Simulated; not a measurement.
# O8Be3K, r2SCAN: a self-consistent calculation at fixed positions

Program: an electronic-structure code (development build), plane waves with its own PAW datasets. The cell is a known structure type with other elements put in, at an estimated volume. It was generated, and needn't be a real material.

## Input

Lengths are in Å, energies in eV and positions fractional. Keys for the starting density, mixing and convergence are left out.

```yaml
crystal:
  lattice:
    - [4.217791, 2.682933, 0.0]
    - [4.217791, -2.682933, 0.0]
    - [0.86865, 0.0, -7.450553]
  atoms:
    - { symbol: O, position: [0.225, 0.225, 0.449] }
    - { symbol: O, position: [0.775, 0.775, 0.551] }
    - { symbol: O, position: [0.274, 0.774, 0.685] }
    - { symbol: O, position: [0.226, 0.726, 0.315] }
    - { symbol: O, position: [0.726, 0.226, 0.315] }
    - { symbol: O, position: [0.774, 0.274, 0.685] }
    - { symbol: Be, position: [0.0, 0.0, 0.5] }
    - { symbol: Be, position: [0.625, 0.625, 0.707] }
    - { symbol: Be, position: [0.375, 0.375, 0.293] }
    - { symbol: K, position: [0.0, 0.0, 0.0] }
    - { symbol: O, position: [0.682, 0.682, 0.892] }
    - { symbol: O, position: [0.318, 0.318, 0.108] }
kpoints:
  mp_grid: { grid: [4, 4, 3], shift: [0.5, 0.5, 0.0] }
magnetization:
  spin_polarized: false
scf:
  occupations: { method: fermi_dirac }
  lower_state_search: "off"
hamiltonian:
  pseudopotentials: { kind: paw }
  xc: r2scan
basis:
  ecutwfc: 500
```

## Result

- Free energy: -6353.3248 eV per cell, -529.4437 eV per atom (its zero depends on the PAW datasets)
- Energy extrapolated to zero smearing: -6352.9586 eV per cell
- Valence electrons: 63
- k-points at the start of the run: 16
- Spin: not polarised

Electrons near each atom are the smooth valence density's integral over a sphere (radii in Å: O 0.95, Be 1.31, K 1.40). The spheres may overlap, only waves up to 11 Å⁻¹ are summed, and the values aren't ionic charges.

| Atom | Electrons |
|---|---|
| O 1 | 5.38 |
| O 2 | 5.38 |
| O 3 | 5.42 |
| O 4 | 5.42 |
| O 5 | 5.42 |
| O 6 | 5.42 |
| Be 7 | 2.20 |
| Be 8 | 5.10 |
| Be 9 | 5.10 |
| K 10 | 7.84 |
| O 11 | 5.39 |
| O 12 | 5.39 |

Long-wave Fourier components of the smooth valence density, as its integral over the cell times exp(-iG·r), in electrons:

| h k l | d, Å | Re | Im |
|---|---|---|---|
| 0 0 1 | 7.451 | -5.42 | 0.00 |
| 0 1 0 | 4.519 | 3.40 | 0.00 |
| 1 0 0 | 4.519 | 3.40 | 0.00 |
| 1 1 0 | 4.189 | 10.4 | 0.00 |
| 0 1 1 | 3.975 | -9.03 | 0.00 |
| 1 0 1 | 3.975 | -9.03 | 0.00 |
| 1 1 1 | 3.847 | 12.4 | 0.00 |
| 0 1 -1 | 3.761 | 10.8 | 0.00 |
| 1 0 -1 | 3.761 | 10.8 | 0.00 |
| 0 0 2 | 3.725 | 1.70 | 0.00 |
| 1 1 -1 | 3.483 | -8.57 | 0.00 |
| 0 1 2 | 2.967 | 4.09 | 0.00 |
| 1 0 2 | 2.967 | 4.09 | 0.00 |
| 1 1 2 | 2.959 | -10.1 | 0.00 |

This state isn't known to be the ground state.
